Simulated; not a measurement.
# Zr2Ge2Pr2, PBE: a self-consistent calculation at fixed positions

Program: an electronic-structure code (development build), plane waves with its own PAW datasets. The cell is a known structure type with other elements put in, then strained and with its atoms displaced. It was generated, and needn't be a real material.

## Input

Lengths are in Å, energies in eV and positions fractional. Keys for the starting density, mixing and convergence are left out.

```yaml
crystal:
  lattice:
    - [4.18009, -0.013323, 0.018305]
    - [-0.013323, 4.195834, 0.01343]
    - [0.0349, 0.025605, 7.977671]
  atoms:
    - { symbol: Zr, position: [0.758453, 0.252283, 0.993873] }
    - { symbol: Zr, position: [0.198245, 0.756193, 0.028032] }
    - { symbol: Ge, position: [0.226612, 0.246821, 0.236612] }
    - { symbol: Ge, position: [0.720186, 0.725097, 0.798746] }
    - { symbol: Pr, position: [0.229074, 0.244477, 0.645283] }
    - { symbol: Pr, position: [0.758396, 0.731748, 0.364569] }
kpoints:
  mp_grid: { grid: [4, 4, 3], shift: [0.5, 0.5, 0.0] }
magnetization:
  spin_polarized: false
scf:
  occupations: { method: fermi_dirac }
  lower_state_search: "off"
hamiltonian:
  pseudopotentials: { kind: paw }
  xc: pbe
basis:
  ecutwfc: 420
```

## Result

- Free energy: -30828.5243 eV per cell, -5138.0874 eV per atom (its zero depends on the PAW datasets)
- Energy extrapolated to zero smearing: -30828.0472 eV per cell
- Valence electrons: 78
- k-points at the start of the run: 24
- Spin: not polarised

Electrons near each atom are the smooth valence density's integral over a sphere (radii in Å: Zr 1.40, Ge 1.40, Pr 1.40). The spheres may overlap, only waves up to 11 Å⁻¹ are summed, and the values aren't ionic charges.

| Atom | Electrons |
|---|---|
| Zr 1 | 10.32 |
| Zr 2 | 10.32 |
| Ge 3 | 13.24 |
| Ge 4 | 13.27 |
| Pr 5 | 10.44 |
| Pr 6 | 10.46 |

Long-wave Fourier components of the smooth valence density, as its integral over the cell times exp(-iG·r), in electrons:

| h k l | d, Å | Re | Im |
|---|---|---|---|
| 0 0 1 | 7.977 | 12.0 | -1.60 |
| 0 1 0 | 4.196 | -2.02 | -0.19 |
| 1 0 0 | 4.180 | 4.11 | 0.40 |
| 0 0 2 | 3.989 | -8.09 | 2.69 |
| 0 1 1 | 3.723 | -8.19 | 0.83 |
| 1 0 1 | 3.716 | -9.83 | -1.05 |
| 0 1 -1 | 3.704 | 8.35 | 2.96 |
| 1 0 -1 | 3.689 | 12.7 | 5.89 |
| 1 -1 0 | 2.971 | 18.8 | -0.72 |
| 1 1 0 | 2.952 | -18.0 | -4.85 |
| 0 1 2 | 2.900 | -13.7 | 0.21 |
| 1 0 2 | 2.898 | -17.6 | 0.62 |
| 0 1 -2 | 2.882 | 15.9 | 3.74 |
| 1 0 -2 | 2.873 | 21.2 | 5.04 |

This state isn't known to be the ground state.
